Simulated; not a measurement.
# Na4HgP2, PBE with spin-orbit coupling: a self-consistent calculation at fixed positions

Program: an electronic-structure code (development build), plane waves with its own PAW datasets. The cell is a crystal's, with a point defect. It was generated, and needn't be a real material.

## Input

Lengths are in Å, energies in eV and positions fractional. Keys for the starting density, mixing and convergence are left out.

```yaml
crystal:
  lattice:
    - [5.028793, 0.000737, 0.022291]
    - [-2.513758, 4.351335, 0.007043]
    - [0.037331, -2.865559, 8.466223]
  atoms:
    - { symbol: Na, position: [0.199496, 0.421394, 0.623991] }
    - { symbol: Na, position: [0.767269, 0.580657, 0.364971] }
    - { symbol: Hg, position: [0.018016, 0.012804, 0.008124] }
    - { symbol: Na, position: [0.101372, 0.190585, 0.288628] }
    - { symbol: P, position: [0.915799, 0.802017, 0.723979] }
    - { symbol: P, position: [0.413126, 0.811189, 0.201726] }
    - { symbol: Na, position: [0.615828, 0.216799, 0.795747] }
kpoints:
  mp_grid: { grid: [4, 4, 2], shift: [0.5, 0.0, 0.5] }
magnetization:
  noncollinear: true
  spin_orbit: true
scf:
  occupations: { method: fermi_dirac }
hamiltonian:
  pseudopotentials: { kind: paw_fr }
  xc: pbe
basis:
  ecutwfc: 420
```

## Result

- Free energy: -21310.9801 eV per cell, -3044.4257 eV per atom (its zero depends on the PAW datasets)
- Energy extrapolated to zero smearing: -21310.9726 eV per cell
- Valence electrons: 66
- k-points at the start of the run: 16
- Spin: spinor wavefunctions, with every site's spin moment under 0.01 μB

Electrons near each atom are the smooth valence density's integral over a sphere (radii in Å: Na 1.40, Hg 1.40, P 1.39). The spheres may overlap, only waves up to 11 Å⁻¹ are summed, and the values aren't ionic charges.

| Atom | Electrons |
|---|---|
| Na 1 | 8.26 |
| Na 2 | 8.24 |
| Hg 3 | 18.59 |
| Na 4 | 8.53 |
| P 5 | 4.41 |
| P 6 | 4.08 |
| Na 7 | 8.26 |

Long-wave Fourier components of the smooth valence density, as its integral over the cell times exp(-iG·r), in electrons:

| h k l | d, Å | Re | Im |
|---|---|---|---|
| 0 0 1 | 8.478 | 8.07 | -1.28 |
| 1 0 0 | 4.301 | 19.1 | -0.94 |
| 1 -1 0 | 4.289 | 19.9 | -0.71 |
| 0 1 -1 | 4.283 | 19.2 | 0.65 |
| 0 0 2 | 4.239 | -3.96 | 2.94 |
| 0 1 0 | 4.128 | 8.74 | -9.50 |
| 1 -1 1 | 4.123 | 9.75 | -11.7 |
| 1 0 -1 | 4.105 | 10.5 | 5.85 |
| 1 0 1 | 3.613 | 7.07 | -5.90 |
| 1 -1 -1 | 3.586 | 6.66 | 6.98 |
| 0 1 -2 | 3.577 | 7.77 | 6.07 |
| 0 1 1 | 3.321 | 26.4 | -2.79 |
| 1 -1 2 | 3.313 | 26.1 | 1.05 |
| 1 0 -2 | 3.289 | 26.6 | -0.13 |

This state isn't known to be the ground state.
